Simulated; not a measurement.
# ClBIn2, HSE06: a self-consistent calculation at fixed positions

Program: an electronic-structure code (development build), plane waves with its own PAW datasets. The cell is a known structure type with other elements put in, at an estimated volume. It was generated, and needn't be a real material.

## Input

Lengths are in Å, energies in eV and positions fractional. Keys for the starting density, mixing and convergence are left out.

```yaml
crystal:
  lattice:
    - [1.850639, 3.205394, 0.0]
    - [-1.850639, 3.205394, 0.0]
    - [0.0, -2.136929, 6.90084]
  atoms:
    - { symbol: Cl, position: [0.0, 0.0001, 0.0001] }
    - { symbol: B, position: [0.5, 0.5, 0.5] }
    - { symbol: In, position: [0.2322, 0.2322, 0.6966] }
    - { symbol: In, position: [0.7678, 0.7678, 0.3034] }
kpoints:
  mp_grid: { grid: [3, 3, 2], shift: [0, 0, 0] }
magnetization:
  spin_polarized: false
scf:
  occupations: { method: fermi_dirac }
hamiltonian:
  pseudopotentials: { kind: paw }
  xc: hse06
basis:
  ecutwfc: 420
```

## Result

The hybrid ran on the mesh above. Its free energy and density were then corrected to a 6×6×3 mesh, by adding the change that a PBE run showed between the two meshes.

- Free energy: -12438.5485 eV per cell, -3109.6371 eV per atom (its zero depends on the PAW datasets)
- Valence electrons: 36
- k-points at the start of the run: 10
- Spin: not polarised

Electrons near each atom are the smooth valence density's integral over a sphere (radii in Å: Cl 1.28, B 1.15, In 1.40). The spheres may overlap, only waves up to 11 Å⁻¹ are summed, and the values aren't ionic charges.

| Atom | Electrons |
|---|---|
| Cl 1 | 6.20 |
| B 2 | 2.50 |
| In 3 | 11.33 |
| In 4 | 11.33 |

Long-wave Fourier components of the smooth valence density, as its integral over the cell times exp(-iG·r), in electrons:

| h k l | d, Å | Re | Im |
|---|---|---|---|
| 0 0 1 | 6.901 | -4.10 | 0.00 |
| 0 0 2 | 3.450 | -7.22 | -0.01 |
| 0 1 0 | 3.168 | 4.02 | 0.00 |
| 1 0 0 | 3.168 | 4.02 | 0.00 |
| 1 1 -1 | 3.168 | 4.02 | 0.00 |
| 0 1 -1 | 3.062 | -9.86 | 0.00 |
| 1 1 0 | 3.062 | -9.86 | 0.00 |
| 1 0 -1 | 3.062 | -9.86 | 0.00 |
| 0 1 1 | 2.725 | 16.5 | 0.00 |
| 1 0 1 | 2.725 | 16.5 | 0.00 |
| 1 1 -2 | 2.725 | 16.5 | 0.00 |
| 0 1 -2 | 2.535 | 8.56 | 0.00 |
| 1 0 -2 | 2.535 | 8.56 | 0.00 |
| 1 1 1 | 2.535 | 8.57 | 0.00 |

This state isn't known to be the ground state.
